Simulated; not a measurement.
# Ba6C4Si4, PBE: a self-consistent calculation at fixed positions

Program: an electronic-structure code (development build), plane waves with its own PAW datasets. The cell is a known structure type with other elements put in, at an estimated volume. It was generated, and needn't be a real material.

## Input

Lengths are in Å, energies in eV and positions fractional. Keys for the starting density, mixing and convergence are left out.

```yaml
crystal:
  lattice:
    - [9.379762, 0.0, 0.0]
    - [0.0, 3.945709, 0.0]
    - [-3.94844, 0.0, 9.057863]
  atoms:
    - { symbol: Ba, position: [0.0287, 0.25, 0.1739] }
    - { symbol: Ba, position: [0.9713, 0.75, 0.8261] }
    - { symbol: C, position: [0.0715, 0.25, 0.6764] }
    - { symbol: C, position: [0.9285, 0.75, 0.3236] }
    - { symbol: C, position: [0.183, 0.25, 0.0003] }
    - { symbol: C, position: [0.817, 0.75, 0.9997] }
    - { symbol: Si, position: [0.2468, 0.25, 0.8472] }
    - { symbol: Si, position: [0.7532, 0.75, 0.1528] }
    - { symbol: Si, position: [0.4218, 0.25, 0.4455] }
    - { symbol: Si, position: [0.5782, 0.75, 0.5545] }
    - { symbol: Ba, position: [0.6143, 0.25, 0.8558] }
    - { symbol: Ba, position: [0.3857, 0.75, 0.1442] }
    - { symbol: Ba, position: [0.8123, 0.25, 0.4416] }
    - { symbol: Ba, position: [0.1877, 0.75, 0.5584] }
kpoints:
  mp_grid: { grid: [2, 5, 2], shift: [0.5, 0.0, 0.5] }
magnetization:
  spin_polarized: false
scf:
  occupations: { method: gaussian, width: 0.1957 }
  lower_state_search: "off"
hamiltonian:
  pseudopotentials: { kind: paw }
  xc: pbe
basis:
  ecutwfc: 420
```

## Result

- Free energy: -39240.7918 eV per cell, -2802.9137 eV per atom (its zero depends on the PAW datasets)
- Energy extrapolated to zero smearing: -39240.6951 eV per cell
- Valence electrons: 92
- k-points at the start of the run: 6
- Spin: not polarised

Electrons near each atom are the smooth valence density's integral over a sphere (radii in Å: Ba 1.40, C 1.06, Si 1.40). The spheres may overlap, only waves up to 11 Å⁻¹ are summed, and the values aren't ionic charges.

| Atom | Electrons |
|---|---|
| Ba 1 | 7.52 |
| Ba 2 | 7.52 |
| C 3 | 3.73 |
| C 4 | 3.73 |
| C 5 | 3.72 |
| C 6 | 3.72 |
| Si 7 | 4.00 |
| Si 8 | 4.00 |
| Si 9 | 3.22 |
| Si 10 | 3.22 |
| Ba 11 | 7.45 |
| Ba 12 | 7.45 |
| Ba 13 | 7.50 |
| Ba 14 | 7.50 |

Long-wave Fourier components of the smooth valence density, as its integral over the cell times exp(-iG·r), in electrons:

| h k l | d, Å | Re | Im |
|---|---|---|---|
| 0 0 1 | 9.058 | 4.13 | 0.00 |
| 1 0 0 | 8.598 | 14.7 | 0.00 |
| 1 0 -1 | 8.044 | -1.98 | 0.00 |
| 1 0 1 | 5.272 | 1.31 | 0.00 |
| 1 0 -2 | 4.894 | 8.43 | 0.00 |
| 2 0 -1 | 4.674 | -12.5 | 0.00 |
| 0 0 2 | 4.529 | 3.98 | 0.00 |
| 2 0 0 | 4.299 | 1.98 | 0.00 |
| 2 0 -2 | 4.022 | -11.3 | 0.00 |
| 0 1 1 | 3.617 | 2.26 | 0.00 |
| 0 1 -1 | 3.617 | -2.26 | 0.00 |
| 1 1 0 | 3.586 | -0.07 | 0.00 |
| 1 -1 0 | 3.586 | 0.07 | 0.00 |
| 1 1 -1 | 3.542 | -0.58 | 0.00 |

This state isn't known to be the ground state.
